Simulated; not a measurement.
# P11Ag3, PBE: a self-consistent calculation at fixed positions

Program: an electronic-structure code (development build), plane waves with its own PAW datasets. The cell is strained, with displaced atoms. It was generated, and needn't be a real material.

## Input

Lengths are in Å, energies in eV and positions fractional. Keys for the starting density, mixing and convergence are left out.

```yaml
crystal:
  lattice:
    - [6.594177, 3.906518, 0.012987]
    - [6.442442, -3.645446, -0.035038]
    - [3.208455, 0.027239, -5.769697]
  atoms:
    - { symbol: P, position: [0.730292, 0.233868, 0.526889] }
    - { symbol: P, position: [0.22715, 0.735691, 0.533545] }
    - { symbol: P, position: [0.407175, 0.925228, 0.282674] }
    - { symbol: P, position: [0.956917, 0.40436, 0.257931] }
    - { symbol: Ag, position: [0.690912, 0.718772, 0.021832] }
    - { symbol: P, position: [0.201157, 0.17146, 0.037725] }
    - { symbol: P, position: [0.642478, 0.185563, 0.269266] }
    - { symbol: P, position: [0.187628, 0.654009, 0.275768] }
    - { symbol: Ag, position: [0.431465, 0.406373, 0.802622] }
    - { symbol: Ag, position: [0.994022, 0.016723, 0.984828] }
    - { symbol: P, position: [0.372982, 0.096401, 0.500303] }
    - { symbol: P, position: [0.092838, 0.372846, 0.513658] }
    - { symbol: P, position: [0.508384, 0.509472, 0.059847] }
    - { symbol: P, position: [0.904302, 0.921778, 0.722334] }
kpoints:
  mp_grid: { grid: [3, 3, 3], shift: [0.0, 0.5, 0.5] }
magnetization:
  spin_polarized: false
scf:
  occupations: { method: fermi_dirac }
  lower_state_search: "off"
hamiltonian:
  pseudopotentials: { kind: paw }
  xc: pbe
basis:
  ecutwfc: 420
```

## Result

- Free energy: -31084.2262 eV per cell, -2220.3019 eV per atom (its zero depends on the PAW datasets)
- Energy extrapolated to zero smearing: -31084.2247 eV per cell
- Valence electrons: 112
- k-points at the start of the run: 14
- Spin: not polarised

Electrons near each atom are the smooth valence density's integral over a sphere (radii in Å: P 1.39, Ag 1.40). The spheres may overlap, only waves up to 11 Å⁻¹ are summed, and the values aren't ionic charges.

| Atom | Electrons |
|---|---|
| P 1 | 4.84 |
| P 2 | 4.91 |
| P 3 | 4.98 |
| P 4 | 4.68 |
| Ag 5 | 18.22 |
| P 6 | 4.56 |
| P 7 | 4.85 |
| P 8 | 4.79 |
| Ag 9 | 18.19 |
| Ag 10 | 18.08 |
| P 11 | 4.94 |
| P 12 | 4.83 |
| P 13 | 4.83 |
| P 14 | 4.78 |

Long-wave Fourier components of the smooth valence density, as its integral over the cell times exp(-iG·r), in electrons:

| h k l | d, Å | Re | Im |
|---|---|---|---|
| 1 0 0 | 6.412 | -4.02 | 1.48 |
| 0 1 0 | 6.173 | 0.96 | -1.68 |
| 0 0 1 | 5.764 | 28.6 | 3.67 |
| 1 1 0 | 5.688 | 13.7 | 4.88 |
| 1 1 1 | 5.655 | -12.3 | 5.05 |
| 1 0 1 | 4.991 | 7.50 | 7.57 |
| 0 1 1 | 4.946 | 13.5 | 5.40 |
| 1 0 -1 | 3.815 | -1.79 | 20.2 |
| 1 -1 0 | 3.773 | 34.9 | 2.31 |
| 2 1 1 | 3.772 | 31.4 | -15.5 |
| 0 1 -1 | 3.732 | -2.06 | 17.3 |
| 1 2 1 | 3.654 | 30.1 | -17.4 |
| 2 1 0 | 3.446 | 16.9 | -16.5 |
| 1 2 0 | 3.333 | 18.3 | -20.1 |

This state isn't known to be the ground state.
